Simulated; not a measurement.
# H4O4Pb4Br4, r2SCAN: a self-consistent calculation at fixed positions

Program: an electronic-structure code (development build), plane waves with its own PAW datasets. The cell is strained, with displaced atoms. It was generated, and needn't be a real material.

## Input

Lengths are in Å, energies in eV and positions fractional. Keys for the starting density, mixing and convergence are left out.

```yaml
crystal:
  lattice:
    - [7.637014, -0.24885, -0.134955]
    - [-0.13765, 3.912392, -0.043196]
    - [-0.182988, -0.105885, 10.468715]
  atoms:
    - { symbol: H, position: [0.298683, 0.253955, 0.375658] }
    - { symbol: H, position: [0.196112, 0.721356, 0.890871] }
    - { symbol: H, position: [0.799807, 0.248138, 0.123772] }
    - { symbol: H, position: [0.695434, 0.74615, 0.616343] }
    - { symbol: O, position: [0.369803, 0.249809, 0.458682] }
    - { symbol: O, position: [0.122201, 0.735603, 0.958548] }
    - { symbol: O, position: [0.875232, 0.235376, 0.038007] }
    - { symbol: O, position: [0.629341, 0.73928, 0.536299] }
    - { symbol: Pb, position: [0.192688, 0.244167, 0.090002] }
    - { symbol: Pb, position: [0.302472, 0.737608, 0.580618] }
    - { symbol: Pb, position: [0.690497, 0.257756, 0.416229] }
    - { symbol: Pb, position: [0.807198, 0.770258, 0.920879] }
    - { symbol: Br, position: [0.054853, 0.743908, 0.319656] }
    - { symbol: Br, position: [0.440412, 0.25616, 0.820307] }
    - { symbol: Br, position: [0.558499, 0.741884, 0.17688] }
    - { symbol: Br, position: [0.939853, 0.259883, 0.680712] }
kpoints:
  mp_grid: { grid: [3, 5, 2], shift: [0.0, 0.0, 0.0] }
magnetization:
  spin_polarized: false
scf:
  occupations: { method: fermi_dirac }
  lower_state_search: "off"
hamiltonian:
  pseudopotentials: { kind: paw }
  xc: r2scan
basis:
  ecutwfc: 500
```

## Result

- Free energy: -61200.5600 eV per cell, -3825.0350 eV per atom (its zero depends on the PAW datasets)
- Energy extrapolated to zero smearing: -61200.5600 eV per cell
- Valence electrons: 112
- k-points at the start of the run: 16
- Spin: not polarised

Electrons near each atom are the smooth valence density's integral over a sphere (radii in Å: H 0.66, O 0.95, Pb 1.40, Br 1.40). The spheres may overlap, only waves up to 11 Å⁻¹ are summed, and the values aren't ionic charges.

| Atom | Electrons |
|---|---|
| H 1 | 0.95 |
| H 2 | 1.17 |
| H 3 | 0.79 |
| H 4 | 1.06 |
| O 5 | 5.80 |
| O 6 | 5.88 |
| O 7 | 5.77 |
| O 8 | 5.85 |
| Pb 9 | 11.78 |
| Pb 10 | 11.78 |
| Pb 11 | 11.80 |
| Pb 12 | 11.85 |
| Br 13 | 6.08 |
| Br 14 | 6.07 |
| Br 15 | 6.08 |
| Br 16 | 6.08 |

Long-wave Fourier components of the smooth valence density, as its integral over the cell times exp(-iG·r), in electrons:

| h k l | d, Å | Re | Im |
|---|---|---|---|
| 0 0 1 | 10.462 | -0.04 | -1.04 |
| 1 0 0 | 7.620 | 0.54 | 0.02 |
| 1 0 -1 | 6.268 | 21.1 | 0.39 |
| 1 0 1 | 6.056 | 20.5 | 0.76 |
| 0 0 2 | 5.231 | 27.9 | -0.05 |
| 1 0 -2 | 4.387 | 17.2 | 1.35 |
| 1 0 2 | 4.241 | -17.1 | 0.34 |
| 0 1 0 | 3.905 | -0.96 | -0.07 |
| 2 0 0 | 3.810 | -17.7 | -0.48 |
| 0 1 -1 | 3.686 | 12.5 | 0.42 |
| 0 1 1 | 3.631 | -7.56 | 0.01 |
| 2 0 -1 | 3.622 | 16.0 | 0.34 |
| 1 -1 0 | 3.576 | 1.32 | 0.96 |
| 2 0 1 | 3.539 | -13.5 | 0.80 |

This state isn't known to be the ground state.
